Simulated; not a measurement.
# Br8Pt2Au2, revPBE: a self-consistent calculation at fixed positions

Program: an electronic-structure code (development build), plane waves with its own PAW datasets. The cell is a known structure type with other elements put in, at an estimated volume. It was generated, and needn't be a real material.

## Input

Lengths are in Å, energies in eV and positions fractional. Keys for the starting density, mixing and convergence are left out.

```yaml
crystal:
  lattice:
    - [0.0, 4.320989, 0.0]
    - [3.238877, -2.160495, 5.801389]
    - [10.693442, 2.160495, -5.801389]
  atoms:
    - { symbol: Br, position: [0.3042, 0.1299, 0.1467] }
    - { symbol: Br, position: [0.821, 0.3701, 0.3533] }
    - { symbol: Br, position: [0.6958, 0.8701, 0.8533] }
    - { symbol: Br, position: [0.179, 0.6299, 0.6467] }
    - { symbol: Br, position: [0.2339, 0.3246, 0.9112] }
    - { symbol: Br, position: [0.3205, 0.1754, 0.5888] }
    - { symbol: Br, position: [0.7661, 0.6754, 0.0888] }
    - { symbol: Br, position: [0.6795, 0.8246, 0.4112] }
    - { symbol: Pt, position: [0.7415, 0.25, 0.75] }
    - { symbol: Pt, position: [0.2585, 0.75, 0.25] }
    - { symbol: Au, position: [0.0, 0.0, 0.0] }
    - { symbol: Au, position: [0.5, 0.5, 0.5] }
kpoints:
  mp_grid: { grid: [5, 3, 2], shift: [0.5, 0.5, 0.0] }
magnetization:
  spin_polarized: false
scf:
  occupations: { method: fermi_dirac }
  lower_state_search: "off"
hamiltonian:
  pseudopotentials: { kind: paw }
  xc: revpbe
basis:
  ecutwfc: 420
```

## Result

- Free energy: -73683.4252 eV per cell, -6140.2854 eV per atom (its zero depends on the PAW datasets)
- Energy extrapolated to zero smearing: -73683.2081 eV per cell
- Valence electrons: 130
- k-points at the start of the run: 16
- Spin: not polarised

Electrons near each atom are the smooth valence density's integral over a sphere (radii in Å: Br 1.40, Pt 1.40, Au 1.40). The spheres may overlap, only waves up to 11 Å⁻¹ are summed, and the values aren't ionic charges.

| Atom | Electrons |
|---|---|
| Br 1 | 6.09 |
| Br 2 | 6.09 |
| Br 3 | 6.09 |
| Br 4 | 6.09 |
| Br 5 | 6.07 |
| Br 6 | 6.07 |
| Br 7 | 6.07 |
| Br 8 | 6.07 |
| Pt 9 | 16.53 |
| Pt 10 | 16.53 |
| Au 11 | 18.04 |
| Au 12 | 18.04 |

Long-wave Fourier components of the smooth valence density, as its integral over the cell times exp(-iG·r), in electrons:

| h k l | d, Å | Re | Im |
|---|---|---|---|
| 0 0 2 | 6.082 | 5.49 | 0.00 |
| 0 1 1 | 5.861 | 62.3 | 0.00 |
| 0 1 -1 | 5.801 | 4.82 | 0.00 |
| 1 0 1 | 4.054 | 9.67 | 0.00 |
| 1 -1 0 | 4.054 | 9.67 | 0.00 |
| 1 0 0 | 4.049 | -3.38 | 0.00 |
| 1 -1 1 | 4.049 | 3.38 | 0.00 |
| 1 0 2 | 3.671 | -12.9 | 0.00 |
| 1 -1 -1 | 3.671 | 12.9 | 0.00 |
| 1 0 -1 | 3.660 | 44.7 | 0.00 |
| 1 -1 2 | 3.660 | 44.7 | 0.00 |
| 0 1 3 | 3.480 | 1.64 | 0.00 |
| 0 1 -3 | 3.443 | 33.1 | 0.00 |
| 0 2 0 | 3.322 | -7.05 | 0.00 |

This state isn't known to be the ground state.
